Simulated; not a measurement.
# MnInNi2, PBE: a self-consistent calculation at fixed positions

Program: an electronic-structure code (development build), plane waves with its own PAW datasets. The cell matches entry 1538220 of the Crystallography Open Database, at 1.031 times its volume per atom.

## Input

Lengths are in Å, energies in eV and positions fractional. Keys for the starting density, mixing and convergence are left out.

```yaml
crystal:
  lattice:
    - [0.0, 3.0650076, 3.0650076]
    - [3.0650076, 0.0, 3.0650076]
    - [3.0650076, 3.0650076, 0.0]
  atoms:
    - { symbol: Mn, position: [0.5, 0.5, 0.5], spin: 4.5, spin_axis: [-0.85274, 0.50282, 0.14144] }
    - { symbol: In, position: [0.0, 0.0, 0.0] }
    - { symbol: Ni, position: [0.25, 0.25, 0.25], spin: 2, spin_axis: [0.90918, -0.13069, 0.39537] }
    - { symbol: Ni, position: [0.75, 0.75, 0.75], spin: 2, spin_axis: [-0.37976, 0.44721, 0.80981] }
kpoints:
  mp_grid: { grid: [5, 5, 5], shift: [0.0, 0.0, 0.0] }
magnetization:
  noncollinear: true
  spin_orbit: false
scf:
  occupations: { method: fermi_dirac, width: 0.0422 }
hamiltonian:
  pseudopotentials: { kind: paw }
  xc: pbe
basis:
  ecutwfc: 420
```

## Result

- Free energy: -21176.4187 eV per cell, -5294.1047 eV per atom (its zero depends on the PAW datasets)
- Energy extrapolated to zero smearing: -21176.4111 eV per cell
- Valence electrons: 64
- k-points at the start of the run: 14
- Spin: spinor wavefunctions
- Total spin moment of the cell: about (-4.0, 2.6, 1.1) μB

Electrons near each atom are the smooth valence density's integral over a sphere (radii in Å: Mn 1.40, In 1.40, Ni 1.38). The spheres may overlap, only waves up to 11 Å⁻¹ are summed, and the values aren't ionic charges. The spin moments are the program's own, under a smooth weight round each atom that overlaps its neighbours', so an atom can show some of a neighbour's spin and they needn't add up to the total.

| Atom | Electrons | Spin moment (x, y, z), μB |
|---|---|---|
| Mn 1 | 14.31 | -2.85, 1.84, 0.79 |
| In 2 | 11.78 | 0.01, 0.00, 0.00 |
| Ni 3 | 17.57 | -0.45, 0.29, 0.12 |
| Ni 4 | 17.57 | -0.45, 0.29, 0.12 |

Long-wave Fourier components of the smooth valence density, as its integral over the cell times exp(-iG·r), in electrons:

| h k l | d, Å | Re | Im |
|---|---|---|---|
| 0 0 1 | 3.539 | -2.72 | 0.00 |
| 0 1 0 | 3.539 | -2.72 | 0.00 |
| 1 0 0 | 3.539 | -2.72 | 0.00 |
| 1 1 1 | 3.539 | -2.72 | 0.00 |
| 0 1 1 | 3.065 | -9.33 | 0.00 |
| 1 0 1 | 3.065 | -9.33 | 0.00 |
| 1 1 0 | 3.065 | -9.33 | 0.00 |
| 0 1 -1 | 2.167 | 35.6 | 0.00 |
| 1 0 -1 | 2.167 | 35.6 | 0.00 |
| 1 1 2 | 2.167 | 35.6 | 0.00 |
| 1 2 1 | 2.167 | 35.6 | 0.00 |
| 1 -1 0 | 2.167 | 35.6 | 0.00 |
| 2 1 1 | 2.167 | 35.6 | 0.00 |
| 0 1 2 | 1.848 | -2.71 | 0.00 |

This state isn't known to be the ground state.
